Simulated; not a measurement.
# Cs2Hg2Br6, r2SCAN +U: a self-consistent calculation at fixed positions

Program: an electronic-structure code (development build), plane waves with its own PAW datasets. The cell is a known structure type with other elements put in, at an estimated volume. It was generated, and needn't be a real material.

## Input

Lengths are in Å, energies in eV and positions fractional. Keys for the starting density, mixing and convergence are left out.

```yaml
crystal:
  lattice:
    - [3.888869, 6.735719, 0.0]
    - [-3.888869, 6.735719, 0.0]
    - [0.0, 0.0, 6.785305]
  atoms:
    - { symbol: Cs, position: [0.3333, 0.3334, 0.6336] }
    - { symbol: Cs, position: [0.6666, 0.6667, 0.1336] }
    - { symbol: Hg, position: [0.0, 0.0, 0.3784] }
    - { symbol: Hg, position: [0.0, 0.0, 0.8784] }
    - { symbol: Br, position: [0.33195, 0.83402, 0.6321] }
    - { symbol: Br, position: [0.16598, 0.16597, 0.1321] }
    - { symbol: Br, position: [0.83403, 0.33195, 0.6321] }
    - { symbol: Br, position: [0.66805, 0.16598, 0.1321] }
    - { symbol: Br, position: [0.83402, 0.83403, 0.6321] }
    - { symbol: Br, position: [0.16597, 0.66805, 0.1321] }
kpoints:
  mp_grid: { grid: [3, 3, 3], shift: [0.0, 0.0, 0.0] }
magnetization:
  spin_polarized: false
scf:
  occupations: { method: cold, width: 0.0598 }
  lower_state_search: "off"
hamiltonian:
  pseudopotentials: { kind: paw }
  xc: r2scan
  hubbard:
    projectors: all-electron-ortho-atomic
    sites: [{ species: Hg, l: d, u_eff: 4.16 }]
basis:
  ecutwfc: 500
```

## Result

- Free energy: -55796.2902 eV per cell, -5579.6290 eV per atom (its zero depends on the PAW datasets)
- Energy extrapolated to zero smearing: -55796.2902 eV per cell
- Valence electrons: 100
- k-points at the start of the run: 10
- Spin: not polarised

Electrons near each atom are the smooth valence density's integral over a sphere (radii in Å: Cs 1.40, Hg 1.40, Br 1.40). The spheres may overlap, only waves up to 11 Å⁻¹ are summed, and the values aren't ionic charges.

| Atom | Electrons |
|---|---|
| Cs 1 | 6.67 |
| Cs 2 | 6.67 |
| Hg 3 | 18.43 |
| Hg 4 | 18.43 |
| Br 5 | 6.08 |
| Br 6 | 6.08 |
| Br 7 | 6.08 |
| Br 8 | 6.08 |
| Br 9 | 6.08 |
| Br 10 | 6.08 |

Eigenvalues of the Hubbard occupation matrices (for one spin):

- Hg 3 5d: 1.00 1.00 1.00 1.00 1.00
- Hg 4 5d: 1.00 1.00 1.00 1.00 1.00

Long-wave Fourier components of the smooth valence density, as the integral over the cell of the density times exp(-iG·r), in electrons:

| h k l | d, Å | Re | Im |
|---|---|---|---|
| 1 1 0 | 6.736 | 35.0 | 0.00 |
| 1 0 0 | 6.736 | 35.0 | 0.00 |
| 0 1 0 | 6.736 | 35.0 | 0.00 |
| 1 1 1 | 4.780 | -0.80 | -0.61 |
| 1 1 -1 | 4.780 | 0.80 | -0.61 |
| 1 0 1 | 4.780 | 0.80 | 0.61 |
| 1 0 -1 | 4.780 | -0.80 | 0.61 |
| 0 1 1 | 4.780 | 0.80 | 0.61 |
| 0 1 -1 | 4.780 | -0.80 | 0.61 |
| 2 1 0 | 3.889 | 30.1 | 0.00 |
| 1 2 0 | 3.889 | 30.1 | 0.00 |
| 1 -1 0 | 3.889 | 30.1 | 0.01 |
| 0 0 2 | 3.393 | -1.54 | -1.33 |
| 2 2 0 | 3.368 | 13.1 | 0.00 |

This state isn't known to be the ground state.
